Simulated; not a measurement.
# H6O2Br2, r2SCAN with spin-orbit coupling: a self-consistent calculation at fixed positions

Program: an electronic-structure code (development build), plane waves with its own PAW datasets. The cell is a known structure type with other elements put in, at an estimated volume. It was generated, and needn't be a real material.

## Input

Lengths are in Å, energies in eV and positions fractional. Keys for the starting density, mixing and convergence are left out.

```yaml
crystal:
  lattice:
    - [5.094394, 0.0, 0.0]
    - [0.0, 6.172665, 0.0]
    - [-0.619826, 0.0, 6.171716]
  atoms:
    - { symbol: H, position: [0.0347, 0.25, 0.7405] }
    - { symbol: H, position: [0.9653, 0.75, 0.2595] }
    - { symbol: H, position: [0.8902, 0.25, 0.8805] }
    - { symbol: H, position: [0.1098, 0.75, 0.1195] }
    - { symbol: H, position: [0.7189, 0.25, 0.039] }
    - { symbol: H, position: [0.2811, 0.75, 0.961] }
    - { symbol: O, position: [0.5766, 0.25, 0.1721] }
    - { symbol: O, position: [0.4234, 0.75, 0.8279] }
    - { symbol: Br, position: [0.24708, 0.25, 0.52785] }
    - { symbol: Br, position: [0.75292, 0.75, 0.47215] }
kpoints:
  mp_grid: { grid: [4, 3, 3], shift: [0.5, 0.5, 0.0] }
magnetization:
  noncollinear: true
  spin_orbit: true
scf:
  occupations: { method: fermi_dirac }
hamiltonian:
  pseudopotentials: { kind: paw_fr }
  xc: r2scan
basis:
  ecutwfc: 500
```

## Result

- Free energy: -6799.0348 eV per cell, -679.9035 eV per atom (its zero depends on the PAW datasets)
- Energy extrapolated to zero smearing: -6798.7911 eV per cell
- Valence electrons: 32
- k-points at the start of the run: 12
- Spin: spinor wavefunctions, with every site's spin moment under 0.01 μB

Electrons near each atom are the smooth valence density's integral over a sphere (radii in Å: H 0.66, O 0.95, Br 1.40). The spheres may overlap, only waves up to 11 Å⁻¹ are summed, and the values aren't ionic charges.

| Atom | Electrons |
|---|---|
| H 1 | 0.54 |
| H 2 | 0.54 |
| H 3 | 0.52 |
| H 4 | 0.52 |
| H 5 | 0.71 |
| H 6 | 0.71 |
| O 7 | 5.37 |
| O 8 | 5.37 |
| Br 9 | 5.80 |
| Br 10 | 5.80 |

Long-wave Fourier components of the smooth valence density, as its integral over the cell times exp(-iG·r), in electrons:

| h k l | d, Å | Re | Im |
|---|---|---|---|
| 0 0 1 | 6.172 | -3.03 | 0.00 |
| 1 0 0 | 5.069 | -7.03 | 0.00 |
| 0 1 1 | 4.364 | -5.50 | 0.00 |
| 0 1 -1 | 4.364 | 5.50 | 0.00 |
| 1 0 -1 | 4.125 | -9.78 | 0.00 |
| 1 1 0 | 3.917 | -1.57 | 0.00 |
| 1 -1 0 | 3.917 | 1.57 | 0.00 |
| 1 0 1 | 3.738 | 1.53 | 0.00 |
| 1 1 -1 | 3.429 | 1.15 | 0.00 |
| 1 -1 -1 | 3.429 | -1.15 | 0.00 |
| 1 1 1 | 3.197 | 18.5 | 0.00 |
| 1 -1 1 | 3.197 | -18.5 | 0.00 |
| 0 2 0 | 3.086 | -18.0 | 0.00 |
| 0 0 2 | 3.086 | 0.34 | 0.00 |

A later search on this cell and these settings reached a state 184 meV per atom lower, so the state above isn't the ground state.
